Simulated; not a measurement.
# Pr2O2I2, a composed functional: a self-consistent calculation at fixed positions

Program: an electronic-structure code (development build), plane waves with its own PAW datasets. The cell is a known structure type with other elements put in, at an estimated volume. It was generated, and needn't be a real material.

## Input

Lengths are in Å, energies in eV and positions fractional. Keys for the starting density, mixing and convergence are left out.

```yaml
crystal:
  lattice:
    - [4.419225, 0.0, 0.0]
    - [0.0, 4.419225, 0.0]
    - [0.0, 0.0, 8.318736]
  atoms:
    - { symbol: Pr, position: [0.0, 0.5, 0.16], spin: 2.0 }
    - { symbol: Pr, position: [0.5, 0.0, 0.84], spin: 2.0 }
    - { symbol: O, position: [0.0, 0.0, 0.0] }
    - { symbol: O, position: [0.5, 0.5, 0.0] }
    - { symbol: I, position: [0.0, 0.5, 0.64] }
    - { symbol: I, position: [0.5, 0.0, 0.36] }
kpoints:
  mp_grid: { grid: [4, 4, 2], shift: [0, 0, 0] }
magnetization:
  spin_polarized: true
scf:
  occupations: { method: fermi_dirac }
hamiltonian:
  pseudopotentials: { kind: paw }
  xc: { preset: r2scan0, exx: 0.383 }
basis:
  ecutwfc: 500
```

## Result

- Free energy: -30097.9667 eV per cell, -5016.3278 eV per atom (its zero depends on the PAW datasets)
- Energy extrapolated to zero smearing: -30097.9667 eV per cell
- Valence electrons: 72
- k-points at the start of the run: 12
- Spin: collinear
- Total spin moment of the cell: about 4.0 μB

Electrons near each atom are the smooth valence density's integral over a sphere (radii in Å: Pr 1.40, O 0.95, I 1.40). The spheres may overlap, only waves up to 11 Å⁻¹ are summed, and the values aren't ionic charges. The spin moments are the program's own, from other spheres that don't overlap.

| Atom | Electrons | Spin moment, μB |
|---|---|---|
| Pr 1 | 10.07 | 1.97 |
| Pr 2 | 10.07 | 1.97 |
| O 3 | 5.63 | -0.03 |
| O 4 | 5.63 | -0.03 |
| I 5 | 15.16 | -0.01 |
| I 6 | 15.16 | -0.01 |

Long-wave Fourier components of the smooth valence density, as its integral over the cell times exp(-iG·r), in electrons:

| h k l | d, Å | Re | Im |
|---|---|---|---|
| 0 0 1 | 8.319 | 3.82 | 0.00 |
| 0 0 2 | 4.159 | -0.54 | 0.00 |
| 0 1 1 | 3.903 | 0.00 | -6.51 |
| 0 1 -1 | 3.903 | 0.00 | 6.51 |
| 1 0 1 | 3.903 | 0.00 | 6.51 |
| 1 0 -1 | 3.903 | 0.00 | -6.51 |
| 1 1 0 | 3.125 | -23.1 | 0.00 |
| 1 -1 0 | 3.125 | -23.1 | 0.00 |
| 0 1 2 | 3.029 | 0.00 | 30.2 |
| 0 1 -2 | 3.029 | 0.00 | -30.2 |
| 1 0 2 | 3.029 | 0.00 | -30.2 |
| 1 0 -2 | 3.029 | 0.00 | 30.2 |
| 1 1 1 | 2.925 | 16.0 | 0.00 |
| 1 1 -1 | 2.925 | 16.0 | 0.00 |

This state isn't known to be the ground state. A hybrid can settle in a wrong state on a partly filled d or f shell, so these values are doubtful.
